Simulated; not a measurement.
# OC3NH7, a composed functional: a self-consistent calculation at fixed positions

Program: an electronic-structure code (development build), plane waves with its own PAW datasets. The system is an isolated atom, molecule or cluster in a periodic box.

## Input

Lengths are in Å, energies in eV and positions fractional. Keys for the starting density, mixing and convergence are left out.

```yaml
crystal:
  lattice:
    - [14.876008, 0.0, 0.0]
    - [0.0, 14.607153, 0.0]
    - [0.0, 0.0, 15.393496]
  atoms:
    - { symbol: O, position: [0.609020881, 0.468072085, 0.395855416] }
    - { symbol: C, position: [0.570377749, 0.476974287, 0.479694343] }
    - { symbol: C, position: [0.499841877, 0.518470539, 0.495438291] }
    - { symbol: "N", position: [0.438151394, 0.555847031, 0.417575486] }
    - { symbol: C, position: [0.464547403, 0.53094192, 0.588787426] }
    - { symbol: H, position: [0.601341337, 0.398175367, 0.38356866] }
    - { symbol: H, position: [0.604274023, 0.453577411, 0.52776911] }
    - { symbol: H, position: [0.433080671, 0.493362175, 0.377835442] }
    - { symbol: H, position: [0.468916907, 0.601824633, 0.390658933] }
    - { symbol: H, position: [0.487135372, 0.584337951, 0.622164558] }
    - { symbol: H, position: [0.390979119, 0.54567887, 0.587221613] }
    - { symbol: H, position: [0.463846528, 0.472389224, 0.618349693] }
kpoints:
  mp_grid: { grid: [1, 1, 1], shift: [0.0, 0.0, 0.0] }
magnetization:
  spin_polarized: false
scf:
  occupations: { method: gaussian, width: 0.0687 }
  lower_state_search: "off"
hamiltonian:
  pseudopotentials: { kind: paw }
  xc: { exchange: slater, correlation: lda }
basis:
  ecutwfc: 420
```

## Result

- Free energy: -1763.8732 eV per cell, -146.9894 eV per atom (its zero depends on the PAW datasets)
- Energy extrapolated to zero smearing: -1763.8732 eV per cell
- Valence electrons: 30
- k-points at the start of the run: 1
- Spin: not polarised

Electrons near each atom are the smooth valence density's integral over a sphere (radii in Å: O 0.95, C 1.06, N 1.02, H 0.66). The spheres may overlap, only waves up to 11 Å⁻¹ are summed, and the values aren't ionic charges.

| Atom | Electrons |
|---|---|
| O 1 | 5.86 |
| C 2 | 5.14 |
| C 3 | 4.69 |
| N 4 | 5.31 |
| C 5 | 4.82 |
| H 6 | 0.86 |
| H 7 | 1.05 |
| H 8 | 0.81 |
| H 9 | 1.17 |
| H 10 | 0.99 |
| H 11 | 0.83 |
| H 12 | 1.03 |

Long-wave Fourier components of the smooth valence density, as its integral over the cell times exp(-iG·r), in electrons:

| h k l | d, Å | Re | Im |
|---|---|---|---|
| 0 0 1 | 15.393 | -25.6 | -4.55 |
| 1 0 0 | 14.876 | -26.4 | 2.32 |
| 0 1 0 | 14.607 | -28.3 | 1.59 |
| 1 0 1 | 10.697 | 25.0 | 1.41 |
| 1 0 -1 | 10.697 | 20.2 | -5.44 |
| 0 1 1 | 10.596 | 23.5 | 2.87 |
| 0 1 -1 | 10.596 | 24.8 | -5.57 |
| 1 1 0 | 10.423 | 27.5 | -4.08 |
| 1 -1 0 | 10.423 | 22.4 | -0.52 |
| 1 1 1 | 8.630 | -25.3 | -0.51 |
| 1 1 -1 | 8.630 | -21.5 | 7.50 |
| 1 -1 1 | 8.630 | -22.0 | -1.80 |
| 1 -1 -1 | 8.630 | -16.5 | 2.82 |
| 0 0 2 | 7.697 | 14.5 | 7.18 |

This state isn't known to be the ground state.
